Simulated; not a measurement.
# Ir6Hf2, r2SCAN with spin-orbit coupling: a self-consistent calculation at fixed positions

Program: an electronic-structure code (development build), plane waves with its own PAW datasets. The cell is a known structure type with other elements put in, at an estimated volume. It was generated, and needn't be a real material.

## Input

Lengths are in Å, energies in eV and positions fractional. Keys for the starting density, mixing and convergence are left out.

```yaml
crystal:
  lattice:
    - [5.563864, 0.0, 0.0]
    - [0.0, 4.581296, 0.0]
    - [0.0, 0.0, 4.896763]
  atoms:
    - { symbol: Ir, position: [0.0, 0.5, 0.345], spin: 1, spin_axis: [0.0, 0.0, 1.0] }
    - { symbol: Ir, position: [0.5, 0.0, 0.655], spin: 1, spin_axis: [0.0, 0.0, 1.0] }
    - { symbol: Ir, position: [0.25, 0.0, 0.155], spin: 1, spin_axis: [0.0, 0.0, 1.0] }
    - { symbol: Ir, position: [0.75, 0.0, 0.155], spin: 1, spin_axis: [0.0, 0.0, 1.0] }
    - { symbol: Ir, position: [0.75, 0.5, 0.845], spin: 1, spin_axis: [0.0, 0.0, 1.0] }
    - { symbol: Ir, position: [0.25, 0.5, 0.845], spin: 1, spin_axis: [0.0, 0.0, 1.0] }
    - { symbol: Hf, position: [0.0, 0.0, 0.655] }
    - { symbol: Hf, position: [0.5, 0.5, 0.345] }
kpoints:
  mp_grid: { grid: [3, 4, 4], shift: [0.0, 0.5, 0.5] }
magnetization:
  noncollinear: true
  spin_orbit: true
scf:
  occupations: { method: fermi_dirac, width: 0.0911 }
hamiltonian:
  pseudopotentials: { kind: paw_fr }
  xc: r2scan
basis:
  ecutwfc: 500
```

## Result

- Free energy: -102963.7570 eV per cell, -12870.4696 eV per atom (its zero depends on the PAW datasets)
- Energy extrapolated to zero smearing: -102963.6747 eV per cell
- Valence electrons: 154
- k-points at the start of the run: 8
- Spin: spinor wavefunctions, with every site's spin moment under 0.01 μB

Electrons near each atom are the smooth valence density's integral over a sphere (radii in Å: Ir 1.40, Hf 1.40). The spheres may overlap, only waves up to 11 Å⁻¹ are summed, and the values aren't ionic charges.

| Atom | Electrons |
|---|---|
| Ir 1 | 16.11 |
| Ir 2 | 16.11 |
| Ir 3 | 16.12 |
| Ir 4 | 16.12 |
| Ir 5 | 16.12 |
| Ir 6 | 16.12 |
| Hf 7 | 24.29 |
| Hf 8 | 24.29 |

Long-wave Fourier components of the smooth valence density, as its integral over the cell times exp(-iG·r), in electrons:

| h k l | d, Å | Re | Im |
|---|---|---|---|
| 0 0 1 | 4.897 | -9.22 | 0.00 |
| 1 0 1 | 3.676 | 0.00 | 13.0 |
| 1 0 -1 | 3.676 | 0.00 | -13.0 |
| 1 1 0 | 3.537 | 15.5 | 0.00 |
| 1 -1 0 | 3.537 | 15.5 | 0.00 |
| 0 1 1 | 3.345 | 0.00 | 12.6 |
| 0 1 -1 | 3.345 | 0.00 | -12.6 |
| 1 1 1 | 2.867 | -8.25 | 0.00 |
| 1 1 -1 | 2.867 | -8.25 | 0.00 |
| 1 -1 1 | 2.867 | -8.25 | 0.00 |
| 1 -1 -1 | 2.867 | -8.25 | 0.00 |
| 2 0 0 | 2.782 | 14.7 | 0.00 |
| 0 0 2 | 2.448 | -28.2 | 0.00 |
| 2 0 1 | 2.419 | -42.5 | 0.00 |

This state isn't known to be the ground state.
